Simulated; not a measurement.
# Bi2Pb2Te2SeS2, PBE: a self-consistent calculation at fixed positions

Program: an electronic-structure code (development build), plane waves with its own PAW datasets. The cell is a crystal's, with a point defect. It was generated, and needn't be a real material.

## Input

Lengths are in Å, energies in eV and positions fractional. Keys for the starting density, mixing and convergence are left out.

```yaml
crystal:
  lattice:
    - [2.140731, 3.814153, -0.06024]
    - [-2.170202, 3.831168, -0.093063]
    - [0.130612, -0.352199, 17.21554]
  atoms:
    - { symbol: Bi, position: [0.043289, 0.995057, 0.194336] }
    - { symbol: Bi, position: [0.982997, 0.036244, 0.807094] }
    - { symbol: Pb, position: [0.344108, 0.304254, 0.59823] }
    - { symbol: Pb, position: [0.658288, 0.645607, 0.408034] }
    - { symbol: Te, position: [0.359475, 0.26844, 0.895991] }
    - { symbol: Te, position: [0.623953, 0.757375, 0.097743] }
    - { symbol: Se, position: [0.313404, 0.32416, 0.303718] }
    - { symbol: S, position: [0.683118, 0.69882, 0.713224] }
    - { symbol: S, position: [0.938054, 0.004766, 0.500574] }
kpoints:
  mp_grid: { grid: [5, 5, 1], shift: [0.5, 0.0, 0.0] }
magnetization:
  spin_polarized: false
scf:
  occupations: { method: fermi_dirac }
  lower_state_search: "off"
hamiltonian:
  pseudopotentials: { kind: paw }
  xc: pbe
basis:
  ecutwfc: 420
```

## Result

- Free energy: -69841.4107 eV per cell, -7760.1567 eV per atom (its zero depends on the PAW datasets)
- Energy extrapolated to zero smearing: -69841.4074 eV per cell
- Valence electrons: 118
- k-points at the start of the run: 13
- Spin: not polarised

Electrons near each atom are the smooth valence density's integral over a sphere (radii in Å: Bi 1.40, Pb 1.40, Te 1.40, Se 1.40, S 1.32). The spheres may overlap, only waves up to 11 Å⁻¹ are summed, and the values aren't ionic charges.

| Atom | Electrons |
|---|---|
| Bi 1 | 12.71 |
| Bi 2 | 12.74 |
| Pb 3 | 11.80 |
| Pb 4 | 11.85 |
| Te 5 | 14.16 |
| Te 6 | 14.10 |
| Se 7 | 14.95 |
| S 8 | 5.18 |
| S 9 | 5.23 |

Long-wave Fourier components of the smooth valence density, as its integral over the cell times exp(-iG·r), in electrons:

| h k l | d, Å | Re | Im |
|---|---|---|---|
| 0 0 1 | 17.204 | 0.44 | -8.26 |
| 0 0 2 | 8.602 | -13.8 | 7.19 |
| 0 0 3 | 5.734 | -14.6 | 3.31 |
| 0 0 4 | 4.301 | -21.4 | -9.99 |
| 1 1 0 | 3.820 | -12.8 | 4.02 |
| 0 1 0 | 3.766 | 6.55 | -10.9 |
| 1 1 -1 | 3.762 | 8.42 | -7.27 |
| 1 0 0 | 3.743 | -9.08 | -8.97 |
| 0 1 -1 | 3.705 | 1.07 | -0.51 |
| 1 1 1 | 3.698 | -7.31 | 0.14 |
| 1 0 -1 | 3.662 | 0.26 | -2.93 |
| 0 1 1 | 3.654 | 21.6 | 7.53 |
| 1 0 1 | 3.652 | 2.08 | 3.84 |
| 1 1 -2 | 3.545 | -1.82 | -1.74 |

This state isn't known to be the ground state.
